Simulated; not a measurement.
# CB2TbNi3NaH3, PBE: a self-consistent calculation at fixed positions

Program: an electronic-structure code (development build), plane waves with its own PAW datasets. The cell is a stack of two films. It was generated, and needn't be a real material.

## Input

Lengths are in Å, energies in eV and positions fractional. Keys for the starting density, mixing and convergence are left out.

```yaml
crystal:
  lattice:
    - [3.528363, -0.066111, 0.007908]
    - [0.066111, -3.437623, 0.009005]
    - [0.020754, -0.023632, 8.92893]
  atoms:
    - { symbol: C, position: [0.679804, 0.316382, 0.343803], spin: 0.0 }
    - { symbol: B, position: [0.611807, 0.333099, 0.180876], spin: 0.0 }
    - { symbol: B, position: [0.631718, 0.395063, 0.521129], spin: 0.0 }
    - { symbol: Tb, position: [0.152337, 0.886015, 0.365409], spin: 6.0 }
    - { symbol: Ni, position: [0.626039, 0.870733, 0.058409], spin: 2.0 }
    - { symbol: Ni, position: [0.153455, 0.314821, 0.046322], spin: 2.0 }
    - { symbol: Ni, position: [0.352141, 0.594846, 0.90953], spin: 2.0 }
    - { symbol: Na, position: [0.879887, 0.091305, 0.737893], spin: 0.0 }
    - { symbol: H, position: [0.357055, 0.081553, 0.905851], spin: 0.0 }
    - { symbol: H, position: [0.838765, 0.576302, 0.901999], spin: 0.0 }
    - { symbol: H, position: [0.371598, 0.515239, 0.700957], spin: 0.0 }
kpoints:
  mp_grid: { grid: [5, 5, 2], shift: [0.0, 0.5, 0.0] }
magnetization:
  spin_polarized: true
scf:
  occupations: { method: gaussian, width: 0.0141 }
hamiltonian:
  pseudopotentials: { kind: paw }
  xc: pbe
basis:
  ecutwfc: 420
```

## Result

- Free energy: -29553.4467 eV per cell, -2686.6770 eV per atom (its zero depends on the PAW datasets)
- Energy extrapolated to zero smearing: -29553.4462 eV per cell
- Valence electrons: 95
- k-points at the start of the run: 26
- Spin: collinear
- Total spin moment of the cell: about 6.0 μB

Electrons near each atom are the smooth valence density's integral over a sphere (radii in Å: C 1.06, B 1.15, Tb 1.40, Ni 1.38, Na 1.40, H 0.66). The spheres may overlap, only waves up to 11 Å⁻¹ are summed, and the values aren't ionic charges. The spin moments are the program's own, from other spheres that don't overlap.

| Atom | Electrons | Spin moment, μB |
|---|---|---|
| C 1 | 4.24 | -0.01 |
| B 2 | 3.48 | 0.00 |
| B 3 | 2.73 | -0.02 |
| Tb 4 | 16.96 | 5.78 |
| Ni 5 | 18.75 | 0.06 |
| Ni 6 | 19.71 | 0.07 |
| Ni 7 | 20.02 | 0.05 |
| Na 8 | 8.48 | 0.00 |
| H 9 | 0.75 | 0.00 |
| H 10 | 0.69 | 0.00 |
| H 11 | 0.57 | -0.01 |

Long-wave Fourier components of the smooth valence density, as its integral over the cell times exp(-iG·r), in electrons:

| h k l | d, Å | Re | Im |
|---|---|---|---|
| 0 0 1 | 8.929 | 32.7 | -9.85 |
| 0 0 2 | 4.464 | 21.4 | 10.3 |
| 1 0 0 | 3.526 | -2.31 | -14.6 |
| 0 1 0 | 3.436 | 3.80 | 4.93 |
| 1 0 1 | 3.285 | -15.3 | -9.14 |
| 1 0 -1 | 3.275 | -9.89 | -4.71 |
| 0 1 1 | 3.212 | -8.65 | -8.10 |
| 0 1 -1 | 3.201 | -13.2 | 9.05 |
| 0 0 3 | 2.976 | 23.9 | -20.8 |
| 1 0 2 | 2.773 | 9.20 | -9.17 |
| 1 0 -2 | 2.761 | -26.6 | -10.5 |
| 0 1 2 | 2.730 | -21.5 | -2.14 |
| 0 1 -2 | 2.716 | 5.31 | 8.90 |
| 1 1 0 | 2.509 | 6.04 | 0.23 |

This state isn't known to be the ground state. An open f shell has many self-consistent states, and a run often ends in a higher one.
